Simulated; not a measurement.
# Rh2LuPt2, r2SCAN: a self-consistent calculation at fixed positions

Program: an electronic-structure code (development build), plane waves with its own PAW datasets. The cell is a known structure type with other elements put in, then strained and with its atoms displaced. It was generated, and needn't be a real material.

## Input

Lengths are in Å, energies in eV and positions fractional. Keys for the starting density, mixing and convergence are left out.

```yaml
crystal:
  lattice:
    - [-0.001468, 3.940809, -0.000485]
    - [3.947605, -0.001468, 0.0004]
    - [1.972583, 1.970259, -4.778189]
  atoms:
    - { symbol: Rh, position: [0.39071, 0.329863, 0.282108] }
    - { symbol: Rh, position: [0.628886, 0.653073, 0.702795] }
    - { symbol: Lu, position: [0.001182, 0.993821, 0.020457] }
    - { symbol: Pt, position: [0.758928, 0.243153, 0.494967] }
    - { symbol: Pt, position: [0.202426, 0.693299, 0.536928] }
kpoints:
  mp_grid: { grid: [5, 5, 4], shift: [0.0, 0.0, 0.0] }
magnetization:
  spin_polarized: false
scf:
  occupations: { method: fermi_dirac }
  lower_state_search: "off"
hamiltonian:
  pseudopotentials: { kind: paw }
  xc: r2scan
basis:
  ecutwfc: 500
```

## Result

- Free energy: -52640.3599 eV per cell, -10528.0720 eV per atom (its zero depends on the PAW datasets)
- Energy extrapolated to zero smearing: -52640.2858 eV per cell
- Valence electrons: 95
- k-points at the start of the run: 51
- Spin: not polarised

Electrons near each atom are the smooth valence density's integral over a sphere (radii in Å: Rh 1.40, Lu 1.40, Pt 1.40). The spheres may overlap, only waves up to 11 Å⁻¹ are summed, and the values aren't ionic charges.

| Atom | Electrons |
|---|---|
| Rh 1 | 17.48 |
| Rh 2 | 18.03 |
| Lu 3 | 22.93 |
| Pt 4 | 18.40 |
| Pt 5 | 18.40 |

Long-wave Fourier components of the smooth valence density, as its integral over the cell times exp(-iG·r), in electrons:

| h k l | d, Å | Re | Im |
|---|---|---|---|
| 0 0 1 | 4.778 | -14.7 | -0.16 |
| 0 1 0 | 3.649 | 2.10 | -0.77 |
| 0 1 1 | 3.648 | 2.49 | -3.38 |
| 1 0 1 | 3.643 | 5.85 | -2.39 |
| 1 0 0 | 3.643 | 5.37 | 1.47 |
| 1 -1 0 | 2.790 | 15.5 | -1.41 |
| 1 1 1 | 2.788 | 17.0 | -5.17 |
| 0 1 -1 | 2.479 | 36.7 | 4.13 |
| 0 1 2 | 2.479 | 32.0 | -0.98 |
| 1 0 2 | 2.478 | 30.3 | -3.25 |
| 1 0 -1 | 2.477 | 24.6 | -0.98 |
| 1 -1 1 | 2.410 | 22.7 | -5.02 |
| 1 -1 -1 | 2.409 | 31.8 | 1.54 |
| 1 1 2 | 2.408 | 26.1 | -1.72 |

This state isn't known to be the ground state.
